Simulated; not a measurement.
# Gd2CH2, PBE: a self-consistent calculation at fixed positions

Program: an electronic-structure code (development build), plane waves with its own PAW datasets. The cell is a known structure type with other elements put in, at an estimated volume. It was generated, and needn't be a real material.

## Input

Lengths are in Å, energies in eV and positions fractional. Keys for the starting density, mixing and convergence are left out.

```yaml
crystal:
  lattice:
    - [-3.32181927, 0.0, 2.15608466]
    - [3.32181927, 0.0, 2.15608466]
    - [0.0, 5.9388275, 2.15608466]
  atoms:
    - { symbol: Gd, position: [0.10695, 0.10695, 0.272] }
    - { symbol: Gd, position: [0.37895, 0.37895, 0.728] }
    - { symbol: C, position: [0.99625, 0.99625, 0.0] }
    - { symbol: H, position: [0.76067, 0.98633, 0.0] }
    - { symbol: H, position: [0.98633, 0.76067, 0.0] }
kpoints:
  mp_grid: { grid: [5, 5, 3], shift: [0.0, 0.0, 0.5] }
magnetization:
  spin_polarized: true
scf:
  occupations: { method: fermi_dirac }
hamiltonian:
  pseudopotentials: { kind: paw }
  xc: pbe
basis:
  ecutwfc: 420
```

## Result

- Free energy: -18941.7836 eV per cell, -3788.3567 eV per atom (its zero depends on the PAW datasets)
- Energy extrapolated to zero smearing: -18941.7248 eV per cell
- Valence electrons: 42
- k-points at the start of the run: 24
- Spin: collinear
- Total spin moment of the cell: about 14.5 μB

Electrons near each atom are the smooth valence density's integral over a sphere (radii in Å: Gd 1.40, C 1.06, H 0.66). The spheres may overlap, only waves up to 11 Å⁻¹ are summed, and the values aren't ionic charges. The spin moments are the program's own, from other spheres that don't overlap.

| Atom | Electrons | Spin moment, μB |
|---|---|---|
| Gd 1 | 16.12 | 6.52 |
| Gd 2 | 16.12 | 6.52 |
| C 3 | 5.15 | -0.01 |
| H 4 | 1.11 | 0.00 |
| H 5 | 1.11 | 0.00 |

Long-wave Fourier components of the smooth valence density, as its integral over the cell times exp(-iG·r), in electrons:

| h k l | d, Å | Re | Im |
|---|---|---|---|
| 0 0 1 | 5.939 | 1.02 | 0.00 |
| 0 1 0 | 3.460 | 4.42 | -14.5 |
| 0 1 1 | 3.460 | 4.42 | -14.5 |
| 1 0 0 | 3.460 | 4.42 | -14.5 |
| 1 0 1 | 3.460 | 4.42 | -14.5 |
| 1 -1 0 | 3.322 | 25.7 | 0.00 |
| 0 0 2 | 2.969 | -16.0 | 0.00 |
| 1 -1 1 | 2.899 | 0.17 | 0.00 |
| 1 -1 -1 | 2.899 | 0.17 | 0.00 |
| 0 1 2 | 2.670 | 2.28 | 16.3 |
| 0 1 -1 | 2.670 | 2.28 | 16.3 |
| 1 0 2 | 2.670 | 2.28 | 16.3 |
| 1 0 -1 | 2.670 | 2.28 | 16.3 |
| 1 -1 2 | 2.214 | -12.7 | 0.00 |

This state isn't known to be the ground state.
